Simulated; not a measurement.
# KMgBr3, a composed functional: a self-consistent calculation at fixed positions

Program: an electronic-structure code (development build), plane waves with its own PAW datasets. The cell is a known structure type with other elements put in, at an estimated volume. It was generated, and needn't be a real material.

## Input

Lengths are in Å, energies in eV and positions fractional. Keys for the starting density, mixing and convergence are left out.

```yaml
crystal:
  lattice:
    - [5.648533, 0.0, 0.0]
    - [0.0, 5.648533, 0.0]
    - [0.0, 0.0, 5.648533]
  atoms:
    - { symbol: K, position: [0.0, 0.0, 0.0] }
    - { symbol: Mg, position: [0.5, 0.5, 0.5] }
    - { symbol: Br, position: [0.0, 0.5, 0.5] }
    - { symbol: Br, position: [0.5, 0.0, 0.5] }
    - { symbol: Br, position: [0.5, 0.5, 0.0] }
kpoints:
  mp_grid: { grid: [2, 2, 2], shift: [0, 0, 0] }
magnetization:
  spin_polarized: false
scf:
  occupations: { method: gaussian, width: 0.2259 }
hamiltonian:
  pseudopotentials: { kind: paw }
  xc:
    exchange: pbe
    correlation: pbe
    exx: { coeff: 0.341, omega: 0.252 }
basis:
  ecutwfc: 420
```

## Result

The hybrid ran on the mesh above. Its free energy and density were then corrected to a 3×3×3 mesh, by adding the change that a PBE run showed between the two meshes.

- Free energy: -11828.3131 eV per cell, -2365.6626 eV per atom (its zero depends on the PAW datasets)
- Valence electrons: 40
- k-points at the start of the run: 4
- Spin: not polarised

Electrons near each atom are the smooth valence density's integral over a sphere (radii in Å: K 1.40, Mg 1.40, Br 1.40). The spheres may overlap, only waves up to 11 Å⁻¹ are summed, and the values aren't ionic charges.

| Atom | Electrons |
|---|---|
| K 1 | 7.76 |
| Mg 2 | 8.56 |
| Br 3 | 6.10 |
| Br 4 | 6.10 |
| Br 5 | 6.10 |

Long-wave Fourier components of the smooth valence density, as its integral over the cell times exp(-iG·r), in electrons:

| h k l | d, Å | Re | Im |
|---|---|---|---|
| 0 0 1 | 5.649 | -6.89 | 0.00 |
| 0 1 0 | 5.649 | -6.89 | 0.00 |
| 1 0 0 | 5.649 | -6.89 | 0.00 |
| 0 1 1 | 3.994 | 9.48 | 0.00 |
| 0 1 -1 | 3.994 | 9.48 | 0.00 |
| 1 0 1 | 3.994 | 9.48 | 0.00 |
| 1 0 -1 | 3.994 | 9.48 | 0.00 |
| 1 1 0 | 3.994 | 9.48 | 0.00 |
| 1 -1 0 | 3.994 | 9.48 | 0.00 |
| 1 1 1 | 3.261 | 8.19 | 0.00 |
| 1 1 -1 | 3.261 | 8.19 | 0.00 |
| 1 -1 1 | 3.261 | 8.19 | 0.00 |
| 1 -1 -1 | 3.261 | 8.19 | 0.00 |
| 0 0 2 | 2.824 | 19.2 | 0.00 |

This state isn't known to be the ground state.
